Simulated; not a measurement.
# CdSnNa2S4, PBEsol: a self-consistent calculation at fixed positions

Program: an electronic-structure code (development build), plane waves with its own PAW datasets. The cell is strained, with displaced atoms. It was generated, and needn't be a real material.

## Input

Lengths are in Å, energies in eV and positions fractional. Keys for the starting density, mixing and convergence are left out.

```yaml
crystal:
  lattice:
    - [4.621314, 4.692725, -0.001179]
    - [4.622522, -4.693914, -0.003046]
    - [4.631117, -0.001522, -4.659953]
  atoms:
    - { symbol: Cd, position: [0.02729, 0.006798, 0.462126] }
    - { symbol: Sn, position: [0.282743, 0.766873, 0.991827] }
    - { symbol: Na, position: [0.768515, 0.173397, 0.056272] }
    - { symbol: Na, position: [0.534447, 0.475607, 0.496156] }
    - { symbol: S, position: [0.591126, 0.841532, 0.961255] }
    - { symbol: S, position: [0.157602, 0.389048, 0.031952] }
    - { symbol: S, position: [0.317587, 0.109093, 0.512745] }
    - { symbol: S, position: [0.912512, 0.635415, 0.462517] }
kpoints:
  mp_grid: { grid: [4, 4, 4], shift: [0.5, 0.5, 0.0] }
magnetization:
  spin_polarized: false
scf:
  occupations: { method: fermi_dirac }
  lower_state_search: "off"
hamiltonian:
  pseudopotentials: { kind: paw }
  xc: pbesol
basis:
  ecutwfc: 420
```

## Result

- Free energy: -20628.7404 eV per cell, -2578.5925 eV per atom (its zero depends on the PAW datasets)
- Energy extrapolated to zero smearing: -20628.7403 eV per cell
- Valence electrons: 76
- k-points at the start of the run: 32
- Spin: not polarised

Electrons near each atom are the smooth valence density's integral over a sphere (radii in Å: Cd 1.40, Sn 1.40, Na 1.40, S 1.32). The spheres may overlap, only waves up to 11 Å⁻¹ are summed, and the values aren't ionic charges.

| Atom | Electrons |
|---|---|
| Cd 1 | 18.99 |
| Sn 2 | 12.73 |
| Na 3 | 8.21 |
| Na 4 | 8.32 |
| S 5 | 5.76 |
| S 6 | 5.39 |
| S 7 | 5.37 |
| S 8 | 5.30 |

Long-wave Fourier components of the smooth valence density, as the integral over the cell of the density times exp(-iG·r), in electrons:

| h k l | d, Å | Re | Im |
|---|---|---|---|
| 0 1 1 | 5.383 | -9.80 | 4.28 |
| 1 0 1 | 5.381 | -11.5 | -8.90 |
| 1 0 0 | 5.374 | 8.66 | -7.83 |
| 0 1 0 | 5.373 | 13.7 | 3.80 |
| 1 -1 0 | 4.693 | 7.49 | 0.63 |
| 0 0 1 | 4.658 | -6.10 | -6.67 |
| 1 1 1 | 4.622 | -5.17 | -2.05 |
| 1 -1 -1 | 3.307 | -34.3 | 22.6 |
| 1 -1 1 | 3.305 | -34.0 | 18.9 |
| 0 2 1 | 3.294 | -36.2 | 4.50 |
| 2 0 1 | 3.293 | -32.9 | 0.71 |
| 1 1 2 | 3.285 | 25.3 | -2.49 |
| 1 1 0 | 3.277 | 23.9 | -4.48 |
| 1 -2 -1 | 2.825 | -10.7 | 1.49 |

This state isn't known to be the ground state.
